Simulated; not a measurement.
# CuMn2P2S8, r2SCAN +U: a self-consistent calculation at fixed positions

Program: an electronic-structure code (development build), plane waves with its own PAW datasets. The cell is a known structure type with other elements put in, then strained and with its atoms displaced. It was generated, and needn't be a real material.

## Input

Lengths are in Å, energies in eV and positions fractional. Keys for the starting density, mixing and convergence are left out.

```yaml
crystal:
  lattice:
    - [5.894557, -0.057596, 0.062027]
    - [2.297247, 6.166757, 0.047776]
    - [0.538055, 2.412292, 7.759025]
  atoms:
    - { symbol: Cu, position: [0.489176, 0.001099, 0.504826] }
    - { symbol: Mn, position: [0.223116, 0.745079, 0.18586] }
    - { symbol: Mn, position: [0.78396, 0.258424, 0.800362] }
    - { symbol: P, position: [0.862627, 0.338095, 0.281328] }
    - { symbol: P, position: [0.115434, 0.653404, 0.714469] }
    - { symbol: S, position: [0.186383, 0.327039, 0.330696] }
    - { symbol: S, position: [0.835848, 0.663428, 0.667344] }
    - { symbol: S, position: [0.717139, 0.224714, 0.504146] }
    - { symbol: S, position: [0.269395, 0.761247, 0.503314] }
    - { symbol: S, position: [0.85799, 0.179585, 0.117718] }
    - { symbol: S, position: [0.102024, 0.845248, 0.85513] }
    - { symbol: S, position: [0.658164, 0.649068, 0.178225] }
    - { symbol: S, position: [0.331301, 0.344683, 0.826736] }
kpoints:
  mp_grid: { grid: [3, 3, 3], shift: [0.5, 0.5, 0.0] }
magnetization:
  spin_polarized: false
scf:
  occupations: { method: fermi_dirac }
  lower_state_search: "off"
hamiltonian:
  pseudopotentials: { kind: paw }
  xc: r2scan
  hubbard:
    projectors: all-electron-ortho-atomic
    sites:
      - { species: Cu, l: d, u_eff: 5.28 }
      - { species: Mn, l: d, u_eff: 3.73 }
basis:
  ecutwfc: 500
```

## Result

- Free energy: -23193.8668 eV per cell, -1784.1436 eV per atom (its zero depends on the PAW datasets)
- Energy extrapolated to zero smearing: -23193.7006 eV per cell
- Valence electrons: 107
- k-points at the start of the run: 14
- Spin: not polarised

Electrons near each atom are the smooth valence density's integral over a sphere (radii in Å: Cu 1.40, Mn 1.40, P 1.39, S 1.32). The spheres may overlap, only waves up to 11 Å⁻¹ are summed, and the values aren't ionic charges.

| Atom | Electrons |
|---|---|
| Cu 1 | 18.45 |
| Mn 2 | 13.86 |
| Mn 3 | 13.92 |
| P 4 | 6.20 |
| P 5 | 6.88 |
| S 6 | 5.57 |
| S 7 | 5.97 |
| S 8 | 5.57 |
| S 9 | 5.61 |
| S 10 | 5.58 |
| S 11 | 5.59 |
| S 12 | 5.55 |
| S 13 | 5.50 |

Eigenvalues of the Hubbard occupation matrices (for one spin):

- Cu 1 3d: 0.93 0.99 0.99 0.99 1.00
- Mn 2 3d: 0.06 0.11 0.69 0.98 0.98
- Mn 3 3d: 0.07 0.12 0.67 0.98 0.98

Long-wave Fourier components of the smooth valence density, as its integral over the cell times exp(-iG·r), in electrons:

| h k l | d, Å | Re | Im |
|---|---|---|---|
| 0 0 1 | 7.744 | -13.9 | 1.72 |
| 0 1 0 | 5.901 | 7.74 | -0.80 |
| 0 1 1 | 5.573 | -2.61 | 0.99 |
| 1 0 0 | 5.541 | -2.79 | -0.66 |
| 1 1 0 | 4.949 | 13.8 | -0.36 |
| 1 1 1 | 4.665 | 16.1 | -0.51 |
| 1 0 -1 | 4.583 | 33.3 | -0.97 |
| 1 0 1 | 4.433 | 4.30 | 2.87 |
| 0 1 -1 | 4.131 | -27.3 | -0.44 |
| 0 0 2 | 3.872 | -7.52 | -3.02 |
| 0 1 2 | 3.806 | 44.4 | -0.04 |
| 1 1 -1 | 3.805 | 30.3 | 0.77 |
| 1 -1 0 | 3.497 | -39.6 | -1.70 |
| 1 -1 -1 | 3.458 | 8.35 | 2.19 |

A later search on this cell and these settings reached a state 2.2 meV per atom lower, so the state above isn't the ground state.
